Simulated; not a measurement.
# K4HgP2, a composed functional: a self-consistent calculation at fixed positions

Program: an electronic-structure code (development build), plane waves with its own PAW datasets. The cell matches entry 7222949 of the Crystallography Open Database, at 1.028 times its volume per atom.

## Input

Lengths are in Å, energies in eV and positions fractional. Keys for the starting density, mixing and convergence are left out.

```yaml
crystal:
  lattice:
    - [2.8615809, 1.65213785, 9.07504137]
    - [-2.8615809, 1.65213785, 9.07504137]
    - [0.0, -3.3042656, 9.07504137]
  atoms:
    - { symbol: K, position: [0.3891, 0.3891, 0.3891] }
    - { symbol: K, position: [0.6109, 0.6109, 0.6109] }
    - { symbol: Hg, position: [0.0, 0.0, 0.0] }
    - { symbol: P, position: [0.0883, 0.0883, 0.0883] }
    - { symbol: P, position: [0.9117, 0.9117, 0.9117] }
    - { symbol: K, position: [0.208, 0.208, 0.208] }
    - { symbol: K, position: [0.792, 0.792, 0.792] }
kpoints:
  mp_grid: { grid: [4, 4, 4], shift: [0.0, 0.0, 0.0] }
magnetization:
  spin_polarized: false
scf:
  occupations: { method: fermi_dirac }
  lower_state_search: "off"
hamiltonian:
  pseudopotentials: { kind: paw }
  xc: { exchange: r2scan, correlation: pbesol }
basis:
  ecutwfc: 500
```

## Result

- Free energy: -21552.1645 eV per cell, -3078.8806 eV per atom (its zero depends on the PAW datasets)
- Energy extrapolated to zero smearing: -21552.1644 eV per cell
- Valence electrons: 66
- k-points at the start of the run: 13
- Spin: not polarised

Electrons near each atom are the smooth valence density's integral over a sphere (radii in Å: K 1.40, Hg 1.40, P 1.39). The spheres may overlap, only waves up to 11 Å⁻¹ are summed, and the values aren't ionic charges.

| Atom | Electrons |
|---|---|
| K 1 | 7.83 |
| K 2 | 7.83 |
| Hg 3 | 18.73 |
| P 4 | 4.42 |
| P 5 | 4.42 |
| K 6 | 7.83 |
| K 7 | 7.83 |

Long-wave Fourier components of the smooth valence density, as its integral over the cell times exp(-iG·r), in electrons:

| h k l | d, Å | Re | Im |
|---|---|---|---|
| 1 1 1 | 9.075 | 14.4 | 0.00 |
| 0 1 0 | 4.876 | 15.9 | 0.00 |
| 1 0 0 | 4.876 | 15.9 | 0.00 |
| 0 0 1 | 4.876 | 15.9 | 0.00 |
| 1 1 0 | 4.657 | 10.1 | 0.00 |
| 0 1 1 | 4.657 | 10.1 | 0.00 |
| 1 0 1 | 4.657 | 10.1 | 0.00 |
| 2 2 2 | 4.537 | 2.26 | 0.00 |
| 1 2 1 | 4.007 | 5.89 | 0.00 |
| 2 1 1 | 4.007 | 5.89 | 0.00 |
| 1 1 2 | 4.007 | 5.89 | 0.00 |
| 2 2 1 | 3.665 | 32.0 | 0.00 |
| 1 2 2 | 3.665 | 32.0 | 0.00 |
| 2 1 2 | 3.665 | 32.0 | 0.00 |

This state isn't known to be the ground state.
